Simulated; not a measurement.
# Cr8Zr4, r2SCAN: a self-consistent calculation at fixed positions

Program: an electronic-structure code (development build), plane waves with its own PAW datasets. The cell is strained, with displaced atoms. It was generated, and needn't be a real material.

## Input

Lengths are in Å, energies in eV and positions fractional. Keys for the starting density, mixing and convergence are left out.

```yaml
crystal:
  lattice:
    - [2.583918, 4.353236, -0.013452]
    - [-2.706487, 4.424002, -0.100726]
    - [0.141517, -0.106892, 8.496818]
  atoms:
    - { symbol: Cr, position: [0.816411, 0.80368, 0.251175] }
    - { symbol: Cr, position: [0.214215, 0.578143, 0.754709] }
    - { symbol: Cr, position: [0.371158, 0.785639, 0.254772] }
    - { symbol: Cr, position: [0.144434, 0.142381, 0.753173] }
    - { symbol: Cr, position: [0.806493, 0.354217, 0.255698] }
    - { symbol: Cr, position: [0.643394, 0.088897, 0.76537] }
    - { symbol: Zr, position: [0.368398, 0.293384, 0.057406] }
    - { symbol: Zr, position: [0.702085, 0.71701, 0.541911] }
    - { symbol: Zr, position: [0.385607, 0.280896, 0.446314] }
    - { symbol: Zr, position: [0.71068, 0.593274, 0.921513] }
    - { symbol: Cr, position: [0.994779, 0.037665, 0.999331] }
    - { symbol: Cr, position: [0.001653, 0.010385, 0.481031] }
kpoints:
  mp_grid: { grid: [4, 4, 2], shift: [0.0, 0.0, 0.0] }
magnetization:
  spin_polarized: false
scf:
  occupations: { method: fermi_dirac, width: 0.0902 }
  lower_state_search: "off"
hamiltonian:
  pseudopotentials: { kind: paw }
  xc: r2scan
basis:
  ecutwfc: 500
```

## Result

- Free energy: -43835.2564 eV per cell, -3652.9380 eV per atom (its zero depends on the PAW datasets)
- Energy extrapolated to zero smearing: -43835.0672 eV per cell
- Valence electrons: 160
- k-points at the start of the run: 20
- Spin: not polarised

Electrons near each atom are the smooth valence density's integral over a sphere (radii in Å: Cr 1.40, Zr 1.40). The spheres may overlap, only waves up to 11 Å⁻¹ are summed, and the values aren't ionic charges.

| Atom | Electrons |
|---|---|
| Cr 1 | 13.68 |
| Cr 2 | 13.44 |
| Cr 3 | 13.65 |
| Cr 4 | 13.65 |
| Cr 5 | 13.71 |
| Cr 6 | 13.68 |
| Zr 7 | 10.04 |
| Zr 8 | 10.23 |
| Zr 9 | 10.09 |
| Zr 10 | 10.09 |
| Cr 11 | 13.52 |
| Cr 12 | 13.52 |

Long-wave Fourier components of the smooth valence density, as the integral over the cell of the density times exp(-iG·r), in electrons:

| h k l | d, Å | Re | Im |
|---|---|---|---|
| 0 0 1 | 8.491 | 0.05 | -1.04 |
| 0 1 0 | 4.582 | 16.2 | -3.75 |
| 1 0 0 | 4.476 | 9.57 | 6.57 |
| 1 1 0 | 4.386 | 7.07 | -0.90 |
| 0 0 2 | 4.246 | -21.1 | 10.2 |
| 0 1 -1 | 4.104 | -16.6 | -9.70 |
| 1 0 1 | 3.984 | 14.9 | 2.36 |
| 0 1 1 | 3.965 | 8.29 | -2.38 |
| 1 1 -1 | 3.937 | 16.4 | 3.62 |
| 1 0 -1 | 3.935 | -13.1 | -3.26 |
| 1 1 1 | 3.858 | -9.21 | -8.86 |
| 0 1 -2 | 3.181 | 6.59 | -8.01 |
| 1 0 2 | 3.103 | 3.68 | 1.77 |
| 1 1 -2 | 3.089 | 2.95 | -4.07 |

This state isn't known to be the ground state. Spin polarisation was switched off, and a magnetic state may lie much lower.
